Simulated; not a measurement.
# Ni4Zn2Si2S8, a composed functional: a self-consistent calculation at fixed positions

Program: an electronic-structure code (development build), plane waves with its own PAW datasets. The cell is a known structure type with other elements put in, at an estimated volume. It was generated, and needn't be a real material.

## Input

Lengths are in Å, energies in eV and positions fractional. Keys for the starting density, mixing and convergence are left out.

```yaml
crystal:
  lattice:
    - [7.396386, 0.0, 0.0]
    - [0.0, 6.364806, 0.0]
    - [0.0, 0.0, 6.105544]
  atoms:
    - { symbol: Ni, position: [0.24741, 0.17426, 0.33723] }
    - { symbol: Ni, position: [0.25259, 0.82574, 0.83723] }
    - { symbol: Ni, position: [0.75259, 0.17426, 0.33723] }
    - { symbol: Ni, position: [0.74741, 0.82574, 0.83723] }
    - { symbol: Zn, position: [0.0, 0.34747, 0.84124] }
    - { symbol: Zn, position: [0.5, 0.65253, 0.34124] }
    - { symbol: Si, position: [0.0, 0.6743, 0.3451] }
    - { symbol: Si, position: [0.5, 0.3257, 0.8451] }
    - { symbol: S, position: [0.0, 0.3611, 0.4632] }
    - { symbol: S, position: [0.5, 0.6389, 0.9632] }
    - { symbol: S, position: [0.0, 0.6784, 0.9961] }
    - { symbol: S, position: [0.5, 0.3216, 0.4961] }
    - { symbol: S, position: [0.26269, 0.1724, 0.9589] }
    - { symbol: S, position: [0.23731, 0.8276, 0.4589] }
    - { symbol: S, position: [0.73731, 0.1724, 0.9589] }
    - { symbol: S, position: [0.76269, 0.8276, 0.4589] }
kpoints:
  mp_grid: { grid: [3, 3, 3], shift: [0.5, 0.5, 0.0] }
magnetization:
  spin_polarized: false
scf:
  occupations: { method: fermi_dirac, width: 0.0243 }
  lower_state_search: "off"
hamiltonian:
  pseudopotentials: { kind: paw }
  xc:
    exchange: { pbe: { weight: 1.0, kappa: 0.951, mu: 0.2101 } }
    correlation: pbesol
basis:
  ecutwfc: 420
```

## Result

- Free energy: -38526.1424 eV per cell, -2407.8839 eV per atom (its zero depends on the PAW datasets)
- Energy extrapolated to zero smearing: -38526.1199 eV per cell
- Valence electrons: 152
- k-points at the start of the run: 8
- Spin: not polarised

Electrons near each atom are the smooth valence density's integral over a sphere (radii in Å: Ni 1.38, Zn 1.40, Si 1.40, S 1.32). The spheres may overlap, only waves up to 11 Å⁻¹ are summed, and the values aren't ionic charges.

| Atom | Electrons |
|---|---|
| Ni 1 | 17.67 |
| Ni 2 | 17.67 |
| Ni 3 | 17.67 |
| Ni 4 | 17.67 |
| Zn 5 | 11.48 |
| Zn 6 | 11.48 |
| Si 7 | 4.18 |
| Si 8 | 4.18 |
| S 9 | 5.57 |
| S 10 | 5.57 |
| S 11 | 5.59 |
| S 12 | 5.59 |
| S 13 | 5.56 |
| S 14 | 5.56 |
| S 15 | 5.56 |
| S 16 | 5.56 |

Long-wave Fourier components of the smooth valence density, as its integral over the cell times exp(-iG·r), in electrons:

| h k l | d, Å | Re | Im |
|---|---|---|---|
| 0 1 0 | 6.365 | 14.2 | 0.00 |
| 1 1 0 | 4.824 | 0.00 | -11.0 |
| 1 -1 0 | 4.824 | 0.00 | 11.0 |
| 1 0 1 | 4.709 | 6.76 | 10.2 |
| 1 0 -1 | 4.709 | 6.76 | -10.2 |
| 0 1 1 | 4.406 | -28.7 | 17.6 |
| 0 1 -1 | 4.406 | 28.7 | 17.6 |
| 1 1 1 | 3.785 | -4.40 | -7.30 |
| 1 1 -1 | 3.785 | -4.40 | 7.30 |
| 1 -1 1 | 3.785 | -4.40 | -7.30 |
| 1 -1 -1 | 3.785 | -4.40 | 7.30 |
| 2 0 0 | 3.698 | -37.5 | 0.00 |
| 2 1 0 | 3.198 | -48.4 | 0.00 |
| 2 -1 0 | 3.198 | -48.4 | 0.00 |

This state isn't known to be the ground state.
